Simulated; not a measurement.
# Pd2Ga4Yb, a composed functional: a self-consistent calculation at fixed positions

Program: an electronic-structure code (development build), plane waves with its own PAW datasets. The cell is a crystal's, with a point defect. It was generated, and needn't be a real material.

## Input

Lengths are in Å, energies in eV and positions fractional. Keys for the starting density, mixing and convergence are left out.

```yaml
crystal:
  lattice:
    - [4.193053, -0.029879, 0.019886]
    - [2.130767, -4.852918, -0.040484]
    - [-0.030025, -0.066441, -6.310299]
  atoms:
    - { symbol: Pd, position: [0.838801, 0.368882, 0.764546] }
    - { symbol: Pd, position: [0.194315, 0.563595, 0.24985] }
    - { symbol: Ga, position: [0.371439, 0.265396, 0.965828] }
    - { symbol: Ga, position: [0.628929, 0.755635, 0.457016] }
    - { symbol: Ga, position: [0.624828, 0.727811, 0.064199] }
    - { symbol: Ga, position: [0.356522, 0.258333, 0.547981] }
    - { symbol: Yb, position: [0.897797, 0.189623, 0.247459] }
kpoints:
  mp_grid: { grid: [5, 4, 3], shift: [0.0, 0.5, 0.5] }
magnetization:
  spin_polarized: false
scf:
  occupations: { method: fermi_dirac }
  lower_state_search: "off"
hamiltonian:
  pseudopotentials: { kind: paw }
  xc: { exchange: { rpbe: 0.43, pbe: 0.57 }, correlation: pbe }
basis:
  ecutwfc: 420
```

## Result

- Free energy: -42895.8723 eV per cell, -6127.9818 eV per atom (its zero depends on the PAW datasets)
- Energy extrapolated to zero smearing: -42895.7840 eV per cell
- Valence electrons: 112
- k-points at the start of the run: 30
- Spin: not polarised

Electrons near each atom are the smooth valence density's integral over a sphere (radii in Å: Pd 1.40, Ga 1.40, Yb 1.40). The spheres may overlap, only waves up to 11 Å⁻¹ are summed, and the values aren't ionic charges.

| Atom | Electrons |
|---|---|
| Pd 1 | 17.48 |
| Pd 2 | 17.80 |
| Ga 3 | 12.49 |
| Ga 4 | 12.16 |
| Ga 5 | 12.26 |
| Ga 6 | 12.42 |
| Yb 7 | 22.29 |

Long-wave Fourier components of the smooth valence density, as its integral over the cell times exp(-iG·r), in electrons:

| h k l | d, Å | Re | Im |
|---|---|---|---|
| 0 0 1 | 6.309 | 1.59 | -23.4 |
| 0 1 0 | 4.837 | -19.4 | -24.1 |
| 0 1 1 | 3.878 | 6.98 | -5.35 |
| 1 1 0 | 3.867 | -7.98 | -9.72 |
| 1 0 0 | 3.827 | -0.81 | 9.09 |
| 0 1 -1 | 3.800 | -12.6 | 1.47 |
| 1 1 -1 | 3.298 | -4.44 | 10.2 |
| 1 0 -1 | 3.297 | 3.88 | 11.3 |
| 1 1 1 | 3.296 | 10.2 | -12.4 |
| 1 0 1 | 3.247 | -3.44 | -9.07 |
| 0 0 2 | 3.155 | -10.4 | -1.72 |
| 0 1 2 | 2.668 | 10.8 | 15.5 |
| 0 1 -2 | 2.617 | 7.83 | 16.3 |
| 1 2 0 | 2.574 | 9.14 | -18.6 |

This state isn't known to be the ground state.
